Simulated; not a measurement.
# PtI6Ca, PBE: a self-consistent calculation at fixed positions

Program: an electronic-structure code (development build), plane waves with its own PAW datasets. The cell is a known structure type with other elements put in, at an estimated volume. It was generated, and needn't be a real material.

## Input

Lengths are in Å, energies in eV and positions fractional. Keys for the starting density, mixing and convergence are left out.

```yaml
crystal:
  lattice:
    - [7.360816, 0.0, 0.0]
    - [-3.680408, 6.374663, 0.0]
    - [-3.680408, 2.124888, 6.92067]
  atoms:
    - { symbol: Pt, position: [0.0, 0.0, 0.0] }
    - { symbol: I, position: [0.245, 0.095, 0.79] }
    - { symbol: I, position: [0.905, 0.36, 0.79] }
    - { symbol: I, position: [0.64, 0.755, 0.79] }
    - { symbol: I, position: [0.755, 0.905, 0.21] }
    - { symbol: I, position: [0.095, 0.64, 0.21] }
    - { symbol: I, position: [0.36, 0.245, 0.21] }
    - { symbol: Ca, position: [0.5, 0.5, 0.5] }
kpoints:
  mp_grid: { grid: [3, 3, 3], shift: [0.0, 0.0, 0.0] }
magnetization:
  spin_polarized: false
scf:
  occupations: { method: fermi_dirac, width: 0.0137 }
  lower_state_search: "off"
hamiltonian:
  pseudopotentials: { kind: paw }
  xc: pbe
basis:
  ecutwfc: 420
```

## Result

- Free energy: -59421.5997 eV per cell, -7427.7000 eV per atom (its zero depends on the PAW datasets)
- Energy extrapolated to zero smearing: -59421.5997 eV per cell
- Valence electrons: 130
- k-points at the start of the run: 6
- Spin: not polarised

Electrons near each atom are the smooth valence density's integral over a sphere (radii in Å: Pt 1.40, I 1.40, Ca 1.40). The spheres may overlap, only waves up to 11 Å⁻¹ are summed, and the values aren't ionic charges.

| Atom | Electrons |
|---|---|
| Pt 1 | 16.99 |
| I 2 | 15.10 |
| I 3 | 15.10 |
| I 4 | 15.10 |
| I 5 | 15.10 |
| I 6 | 15.10 |
| I 7 | 15.10 |
| Ca 8 | 8.33 |

Long-wave Fourier components of the smooth valence density, as its integral over the cell times exp(-iG·r), in electrons:

| h k l | d, Å | Re | Im |
|---|---|---|---|
| 0 0 1 | 6.921 | 30.3 | 0.00 |
| 0 1 0 | 6.094 | 14.0 | 0.00 |
| 1 0 0 | 6.094 | 14.0 | 0.00 |
| 1 -1 -1 | 6.094 | 14.0 | 0.00 |
| 0 1 1 | 5.432 | 33.5 | 0.00 |
| 1 0 -1 | 5.432 | 33.5 | 0.00 |
| 1 -1 0 | 5.432 | 33.5 | 0.00 |
| 0 1 -1 | 4.025 | 13.1 | 0.00 |
| 1 0 1 | 4.025 | 13.1 | 0.00 |
| 1 -1 -2 | 4.025 | 13.1 | 0.00 |
| 1 1 0 | 3.680 | -14.4 | 0.00 |
| 1 -2 -1 | 3.680 | -14.4 | 0.00 |
| 2 -1 -1 | 3.680 | -14.4 | 0.00 |
| 1 -1 1 | 3.479 | 5.11 | 0.00 |

This state isn't known to be the ground state.
